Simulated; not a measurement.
# Br6Se2Pd, PBE: a self-consistent calculation at fixed positions

Program: an electronic-structure code (development build), plane waves with its own PAW datasets. The cell is a known structure type with other elements put in, then strained and with its atoms displaced. It was generated, and needn't be a real material.

## Input

Lengths are in Å, energies in eV and positions fractional. Keys for the starting density, mixing and convergence are left out.

```yaml
crystal:
  lattice:
    - [4.726334, -0.021221, 0.078705]
    - [-0.617009, 7.368085, -0.061741]
    - [-1.102814, -2.328523, 8.4399]
  atoms:
    - { symbol: Br, position: [0.266754, 0.162722, 0.450841] }
    - { symbol: Br, position: [0.747457, 0.820393, 0.570159] }
    - { symbol: Se, position: [0.321933, 0.243345, 0.177209] }
    - { symbol: Se, position: [0.670899, 0.743867, 0.761815] }
    - { symbol: Br, position: [0.326959, 0.160866, 0.853077] }
    - { symbol: Br, position: [0.704976, 0.831544, 0.130597] }
    - { symbol: Pd, position: [0.012928, 0.996227, 0.986451] }
    - { symbol: Br, position: [0.103053, 0.511945, 0.224189] }
    - { symbol: Br, position: [0.892947, 0.499196, 0.78129] }
kpoints:
  mp_grid: { grid: [4, 3, 2], shift: [0.5, 0.5, 0.0] }
magnetization:
  spin_polarized: false
scf:
  occupations: { method: fermi_dirac }
  lower_state_search: "off"
hamiltonian:
  pseudopotentials: { kind: paw }
  xc: pbe
basis:
  ecutwfc: 420
```

## Result

- Free energy: -34609.9106 eV per cell, -3845.5456 eV per atom (its zero depends on the PAW datasets)
- Energy extrapolated to zero smearing: -34609.9068 eV per cell
- Valence electrons: 92
- k-points at the start of the run: 12
- Spin: not polarised

Electrons near each atom are the smooth valence density's integral over a sphere (radii in Å: Br 1.40, Se 1.40, Pd 1.40). The spheres may overlap, only waves up to 11 Å⁻¹ are summed, and the values aren't ionic charges.

| Atom | Electrons |
|---|---|
| Br 1 | 5.93 |
| Br 2 | 6.47 |
| Se 3 | 14.91 |
| Se 4 | 15.55 |
| Br 5 | 6.07 |
| Br 6 | 6.05 |
| Pd 7 | 17.34 |
| Br 8 | 6.04 |
| Br 9 | 6.14 |

Long-wave Fourier components of the smooth valence density, as its integral over the cell times exp(-iG·r), in electrons:

| h k l | d, Å | Re | Im |
|---|---|---|---|
| 0 0 1 | 8.441 | 23.3 | 3.99 |
| 0 1 0 | 7.086 | 16.4 | 1.17 |
| 0 1 -1 | 6.346 | 35.8 | -4.88 |
| 0 1 1 | 4.819 | -9.29 | -3.25 |
| 1 0 0 | 4.665 | 6.04 | -1.01 |
| 1 0 -1 | 4.340 | 34.8 | -3.84 |
| 0 0 2 | 4.220 | -9.53 | -6.44 |
| 0 1 -2 | 4.159 | 23.6 | -6.33 |
| 1 -1 0 | 4.133 | 41.9 | -3.53 |
| 1 0 1 | 3.866 | -12.2 | -4.83 |
| 1 -1 1 | 3.770 | 12.1 | -0.33 |
| 1 1 -1 | 3.748 | -6.90 | 1.59 |
| 1 1 0 | 3.696 | -28.3 | -1.54 |
| 1 -1 -1 | 3.657 | 17.3 | -5.77 |

This state isn't known to be the ground state.
